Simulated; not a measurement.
# Ni2Na4O4, PBE +U: a self-consistent calculation at fixed positions

Program: an electronic-structure code (development build), plane waves with its own PAW datasets. The cell is strained, with displaced atoms. It was generated, and needn't be a real material.

## Input

Lengths are in Å, energies in eV and positions fractional. Keys for the starting density, mixing and convergence are left out.

```yaml
crystal:
  lattice:
    - [2.801193, -0.005108, 0.069499]
    - [1.40978, -5.079868, 0.130609]
    - [-0.204061, 0.156551, -8.288511]
  atoms:
    - { symbol: Ni, position: [0.110664, 0.724313, 0.977303] }
    - { symbol: Ni, position: [0.868171, 0.210923, 0.497319] }
    - { symbol: Na, position: [0.381068, 0.245613, 0.168879] }
    - { symbol: Na, position: [0.554559, 0.766551, 0.647389] }
    - { symbol: Na, position: [0.152932, 0.716166, 0.35714] }
    - { symbol: Na, position: [0.850015, 0.317122, 0.838278] }
    - { symbol: O, position: [0.461371, 0.087126, 0.417024] }
    - { symbol: O, position: [0.529992, 0.941686, 0.908314] }
    - { symbol: O, position: [0.324808, 0.419286, 0.621289] }
    - { symbol: O, position: [0.660018, 0.609496, 0.085012] }
kpoints:
  mp_grid: { grid: [7, 4, 2], shift: [0.5, 0.5, 0.0] }
magnetization:
  spin_polarized: true
scf:
  occupations: { method: fermi_dirac }
hamiltonian:
  pseudopotentials: { kind: paw }
  xc: pbe
  hubbard:
    projectors: all-electron-ortho-atomic
    sites:
      - { species: Ni, l: d, u_eff: 2.79 }
      - { species: O, l: p, u_eff: 0.0 }
    v: [{ species: [Ni, O], l: [d, p], v: 0.97, r_cut: 1.879 }]
basis:
  ecutwfc: 420
```

## Result

- Free energy: -19891.8948 eV per cell, -1989.1895 eV per atom (its zero depends on the PAW datasets)
- Energy extrapolated to zero smearing: -19891.8925 eV per cell
- Valence electrons: 96
- k-points at the start of the run: 28
- Spin: collinear, with every site's spin moment under 0.01 μB

Electrons near each atom are the smooth valence density's integral over a sphere (radii in Å: Ni 1.38, Na 1.40, O 0.95). The spheres may overlap, only waves up to 11 Å⁻¹ are summed, and the values aren't ionic charges.

| Atom | Electrons |
|---|---|
| Ni 1 | 19.11 |
| Ni 2 | 19.49 |
| Na 3 | 8.41 |
| Na 4 | 8.60 |
| Na 5 | 8.39 |
| Na 6 | 8.52 |
| O 7 | 5.97 |
| O 8 | 5.67 |
| O 9 | 5.64 |
| O 10 | 5.76 |

Long-wave Fourier components of the smooth valence density, as its integral over the cell times exp(-iG·r), in electrons:

| h k l | d, Å | Re | Im |
|---|---|---|---|
| 0 0 1 | 8.277 | -1.23 | 3.56 |
| 0 1 0 | 5.075 | -1.78 | 0.66 |
| 0 1 -1 | 4.401 | -4.88 | 24.7 |
| 0 1 1 | 4.255 | -9.37 | 20.4 |
| 0 0 2 | 4.138 | 26.5 | 4.72 |
| 0 1 -2 | 3.268 | 7.06 | -6.18 |
| 0 1 2 | 3.150 | 1.69 | 12.8 |
| 0 0 3 | 2.759 | -0.26 | 3.93 |
| 1 1 0 | 2.700 | 9.34 | 3.43 |
| 1 0 0 | 2.696 | 2.94 | -1.42 |
| 1 1 -1 | 2.611 | -17.7 | 7.00 |
| 1 0 -1 | 2.593 | 10.6 | -8.31 |
| 0 2 0 | 2.537 | -36.7 | -8.11 |
| 1 0 1 | 2.536 | -7.30 | -7.19 |

This state isn't known to be the ground state.
